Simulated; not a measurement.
# Bi4FeS7, a composed functional: a self-consistent calculation at fixed positions

Program: an electronic-structure code (development build), plane waves with its own PAW datasets. The cell is strained, with displaced atoms. It was generated, and needn't be a real material.

## Input

Lengths are in Å, energies in eV and positions fractional. Keys for the starting density, mixing and convergence are left out.

```yaml
crystal:
  lattice:
    - [-0.002997, 3.97839, 0.024205]
    - [6.355603, -1.994014, -0.018978]
    - [2.935852, -0.072068, -11.352939]
  atoms:
    - { symbol: Bi, position: [0.122223, 0.234886, 0.082587] }
    - { symbol: Bi, position: [0.91504, 0.771527, 0.916684] }
    - { symbol: Bi, position: [0.337343, 0.668556, 0.342889] }
    - { symbol: Bi, position: [0.67732, 0.364387, 0.653551] }
    - { symbol: Fe, position: [0.992069, 0.006857, 0.502385] }
    - { symbol: S, position: [0.967576, 0.951189, 0.30838] }
    - { symbol: S, position: [0.05184, 0.063346, 0.684327] }
    - { symbol: S, position: [0.255741, 0.496209, 0.868789] }
    - { symbol: S, position: [0.742622, 0.504252, 0.142082] }
    - { symbol: S, position: [0.312903, 0.698488, 0.553825] }
    - { symbol: S, position: [0.632084, 0.29571, 0.465461] }
    - { symbol: S, position: [0.544142, 0.001797, 0.995276] }
kpoints:
  mp_grid: { grid: [5, 3, 2], shift: [0.0, 0.0, 0.0] }
magnetization:
  spin_polarized: false
scf:
  occupations: { method: fermi_dirac }
  lower_state_search: "off"
hamiltonian:
  pseudopotentials: { kind: paw }
  xc:
    exchange: { pbe: { weight: 1.0, kappa: 1.103, mu: 0.2761 } }
    correlation: lda
basis:
  ecutwfc: 420
```

## Result

- Free energy: -61473.5436 eV per cell, -5122.7953 eV per atom (its zero depends on the PAW datasets)
- Energy extrapolated to zero smearing: -61473.5073 eV per cell
- Valence electrons: 118
- k-points at the start of the run: 16
- Spin: not polarised

Electrons near each atom are the smooth valence density's integral over a sphere (radii in Å: Bi 1.40, Fe 1.40, S 1.32). The spheres may overlap, only waves up to 11 Å⁻¹ are summed, and the values aren't ionic charges.

| Atom | Electrons |
|---|---|
| Bi 1 | 12.69 |
| Bi 2 | 12.67 |
| Bi 3 | 12.72 |
| Bi 4 | 12.81 |
| Fe 5 | 15.39 |
| S 6 | 5.45 |
| S 7 | 5.45 |
| S 8 | 5.37 |
| S 9 | 5.32 |
| S 10 | 5.38 |
| S 11 | 5.46 |
| S 12 | 5.41 |

Long-wave Fourier components of the smooth valence density, as its integral over the cell times exp(-iG·r), in electrons:

| h k l | d, Å | Re | Im |
|---|---|---|---|
| 0 0 1 | 11.349 | -8.92 | 0.61 |
| 0 1 0 | 6.150 | 4.44 | 0.23 |
| 0 1 1 | 6.086 | -1.11 | -0.90 |
| 0 0 2 | 5.675 | 22.2 | -1.53 |
| 0 1 -1 | 4.914 | -11.1 | 1.41 |
| 0 1 2 | 4.818 | -16.0 | 0.14 |
| 1 0 0 | 3.787 | 18.0 | -0.79 |
| 1 -1 0 | 3.783 | 17.1 | -0.45 |
| 0 0 3 | 3.783 | 5.52 | 3.49 |
| 0 1 -2 | 3.729 | 44.6 | -3.54 |
| 1 -1 -1 | 3.689 | -11.6 | 0.41 |
| 1 0 1 | 3.665 | -7.90 | 0.37 |
| 0 1 3 | 3.659 | -27.2 | 2.20 |
| 1 0 -1 | 3.523 | 12.8 | -2.33 |

This state isn't known to be the ground state.
